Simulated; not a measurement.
# Ag2Cl2Ca, PBE: a self-consistent calculation at fixed positions

Program: an electronic-structure code (development build), plane waves with its own PAW datasets. The cell is a known structure type with other elements put in, then strained and with its atoms displaced. It was generated, and needn't be a real material.

## Input

Lengths are in Å, energies in eV and positions fractional. Keys for the starting density, mixing and convergence are left out.

```yaml
crystal:
  lattice:
    - [-0.006118, 4.699299, -0.007632]
    - [4.676658, -0.006118, -0.041265]
    - [2.387352, 2.356223, -5.977686]
  atoms:
    - { symbol: Ag, position: [0.722883, 0.263654, 0.520591] }
    - { symbol: Ag, position: [0.247444, 0.765281, 0.497968] }
    - { symbol: Cl, position: [0.387387, 0.386637, 0.201327] }
    - { symbol: Cl, position: [0.644205, 0.638753, 0.733512] }
    - { symbol: Ca, position: [0.002369, 0.973807, 0.022928] }
kpoints:
  mp_grid: { grid: [4, 4, 3], shift: [0.5, 0.5, 0.5] }
magnetization:
  spin_polarized: false
scf:
  occupations: { method: fermi_dirac }
  lower_state_search: "off"
hamiltonian:
  pseudopotentials: { kind: paw }
  xc: pbe
basis:
  ecutwfc: 420
```

## Result

- Free energy: -19158.4983 eV per cell, -3831.6997 eV per atom (its zero depends on the PAW datasets)
- Energy extrapolated to zero smearing: -19158.4657 eV per cell
- Valence electrons: 62
- k-points at the start of the run: 24
- Spin: not polarised

Electrons near each atom are the smooth valence density's integral over a sphere (radii in Å: Ag 1.40, Cl 1.28, Ca 1.40). The spheres may overlap, only waves up to 11 Å⁻¹ are summed, and the values aren't ionic charges.

| Atom | Electrons |
|---|---|
| Ag 1 | 17.89 |
| Ag 2 | 17.88 |
| Cl 3 | 6.15 |
| Cl 4 | 6.20 |
| Ca 5 | 8.20 |

Long-wave Fourier components of the smooth valence density, as its integral over the cell times exp(-iG·r), in electrons:

| h k l | d, Å | Re | Im |
|---|---|---|---|
| 0 0 1 | 5.952 | -24.7 | 1.02 |
| 0 1 1 | 4.379 | 1.21 | -1.13 |
| 1 0 1 | 4.376 | -0.84 | -1.94 |
| 1 0 0 | 4.366 | -2.38 | 0.34 |
| 0 1 0 | 4.327 | -0.04 | 1.69 |
| 1 -1 0 | 3.319 | -12.6 | -6.17 |
| 1 1 1 | 3.310 | -13.0 | 1.74 |
| 0 1 2 | 3.052 | 5.75 | 1.29 |
| 1 0 2 | 3.037 | 10.5 | -0.55 |
| 1 0 -1 | 3.027 | 13.6 | -0.10 |
| 0 1 -1 | 3.000 | 7.55 | 0.48 |
| 0 0 2 | 2.976 | 23.7 | -7.16 |
| 1 -1 -1 | 2.912 | 29.7 | 5.55 |
| 1 1 2 | 2.911 | 31.4 | -3.22 |

This state isn't known to be the ground state.
